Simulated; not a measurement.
# GdTmIr4, r2SCAN: a self-consistent calculation at fixed positions

Program: an electronic-structure code (development build), plane waves with its own PAW datasets. The cell is a crystal's, with a point defect. It was generated, and needn't be a real material.

## Input

Lengths are in Å, energies in eV and positions fractional. Keys for the starting density, mixing and convergence are left out.

```yaml
crystal:
  lattice:
    - [-0.003087, 3.851621, 3.830895]
    - [3.850343, -0.012415, 3.840224]
    - [3.839541, 3.850148, -0.001613]
  atoms:
    - { symbol: Gd, position: [0.988887, 0.008444, 0.007404] }
    - { symbol: Tm, position: [0.224646, 0.263323, 0.256402] }
    - { symbol: Ir, position: [0.615974, 0.611357, 0.634219] }
    - { symbol: Ir, position: [0.12928, 0.626037, 0.631677] }
    - { symbol: Ir, position: [0.633967, 0.621437, 0.115819] }
    - { symbol: Ir, position: [0.638754, 0.107867, 0.62408] }
kpoints:
  mp_grid: { grid: [4, 4, 4], shift: [0.5, 0.0, 0.0] }
magnetization:
  spin_polarized: false
scf:
  occupations: { method: fermi_dirac }
  lower_state_search: standard
hamiltonian:
  pseudopotentials: { kind: paw }
  xc: r2scan
basis:
  ecutwfc: 500
```

## Result

- Free energy: -70059.4202 eV per cell, -11676.5700 eV per atom (its zero depends on the PAW datasets)
- Energy extrapolated to zero smearing: -70059.1231 eV per cell
- Valence electrons: 109
- k-points at the start of the run: 32
- Spin: not polarised

Electrons near each atom are the smooth valence density's integral over a sphere (radii in Å: Gd 1.40, Tm 1.40, Ir 1.40). The spheres may overlap, only waves up to 11 Å⁻¹ are summed, and the values aren't ionic charges.

| Atom | Electrons |
|---|---|
| Gd 1 | 15.84 |
| Tm 2 | 20.93 |
| Ir 3 | 16.03 |
| Ir 4 | 16.04 |
| Ir 5 | 16.02 |
| Ir 6 | 16.02 |

Long-wave Fourier components of the smooth valence density, as its integral over the cell times exp(-iG·r), in electrons:

| h k l | d, Å | Re | Im |
|---|---|---|---|
| 0 1 0 | 4.454 | -6.60 | -0.77 |
| 1 0 0 | 4.440 | -1.45 | 1.53 |
| 0 0 1 | 4.438 | -4.38 | 0.60 |
| 1 1 1 | 4.435 | -6.71 | 0.77 |
| 1 0 1 | 3.857 | -5.28 | -1.82 |
| 0 1 1 | 3.846 | -7.77 | 0.85 |
| 1 1 0 | 3.836 | -3.71 | -1.01 |
| 1 -1 0 | 2.728 | 24.0 | 5.75 |
| 0 1 -1 | 2.724 | 24.2 | 0.29 |
| 1 2 1 | 2.719 | 24.4 | -4.60 |
| 1 1 2 | 2.719 | 24.2 | -2.55 |
| 2 1 1 | 2.716 | 24.1 | 2.08 |
| 1 0 -1 | 2.714 | 23.8 | 5.15 |
| 1 -1 1 | 2.329 | 20.1 | -23.7 |

This state isn't known to be the ground state.
